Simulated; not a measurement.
# Yb2Br4, a composed functional: a self-consistent calculation at fixed positions

Program: an electronic-structure code (development build), plane waves with its own PAW datasets. The cell matches entry 1534245 of the Crystallography Open Database, at 0.967 times its volume per atom.

## Input

Lengths are in Å, energies in eV and positions fractional. Keys for the starting density, mixing and convergence are left out.

```yaml
crystal:
  lattice:
    - [6.55682698, 0.0, 0.0]
    - [0.0, 6.85351598, 0.0]
    - [0.0, 0.0, 4.32176982]
  atoms:
    - { symbol: Yb, position: [0.0, 0.0, 0.0], spin: 1.0 }
    - { symbol: Yb, position: [0.5, 0.5, 0.5], spin: 1.0 }
    - { symbol: Br, position: [0.2636, 0.3417, 0.0] }
    - { symbol: Br, position: [0.7364, 0.6583, 0.0] }
    - { symbol: Br, position: [0.7636, 0.1583, 0.5] }
    - { symbol: Br, position: [0.2364, 0.8417, 0.5] }
kpoints:
  mp_grid: { grid: [2, 2, 3], shift: [0, 0, 0] }
magnetization:
  spin_polarized: true
scf:
  occupations: { method: gaussian, width: 0.0243 }
hamiltonian:
  pseudopotentials: { kind: paw }
  xc:
    exchange: pbe
    correlation: pbe
    exx: [{ coeff: 0.299, omega: 0.945 }, { coeff: 0.088 }]
basis:
  ecutwfc: 420
```

## Result

The hybrid ran on the mesh above. Its free energy and density were then corrected to a 3×3×4 mesh, by adding the change that a PBE run showed between the two meshes.

- Free energy: -38738.0087 eV per cell, -6456.3348 eV per atom (its zero depends on the PAW datasets)
- Valence electrons: 76
- k-points at the start of the run: 8
- Spin: collinear, with every site's spin moment under 0.01 μB

Electrons near each atom are the smooth valence density's integral over a sphere (radii in Å: Yb 1.40, Br 1.40). The spheres may overlap, only waves up to 11 Å⁻¹ are summed, and the values aren't ionic charges.

| Atom | Electrons |
|---|---|
| Yb 1 | 22.10 |
| Yb 2 | 22.10 |
| Br 3 | 6.17 |
| Br 4 | 6.17 |
| Br 5 | 6.17 |
| Br 6 | 6.17 |

Long-wave Fourier components of the smooth valence density, as its integral over the cell times exp(-iG·r), in electrons:

| h k l | d, Å | Re | Im |
|---|---|---|---|
| 1 1 0 | 4.738 | 40.9 | 0.00 |
| 1 -1 0 | 4.738 | 40.9 | 0.00 |
| 0 1 1 | 3.656 | 28.0 | 0.00 |
| 0 1 -1 | 3.656 | 28.0 | 0.00 |
| 1 0 1 | 3.608 | 35.0 | 0.00 |
| 1 0 -1 | 3.608 | 35.0 | 0.00 |
| 0 2 0 | 3.427 | 29.8 | 0.00 |
| 2 0 0 | 3.278 | 21.6 | 0.00 |
| 1 1 1 | 3.193 | -10.8 | 0.00 |
| 1 1 -1 | 3.193 | -10.8 | 0.00 |
| 1 -1 1 | 3.193 | 10.8 | 0.00 |
| 1 -1 -1 | 3.193 | 10.8 | 0.00 |
| 1 2 0 | 3.037 | 10.7 | 0.00 |
| 1 -2 0 | 3.037 | -10.7 | 0.00 |

This state isn't known to be the ground state.
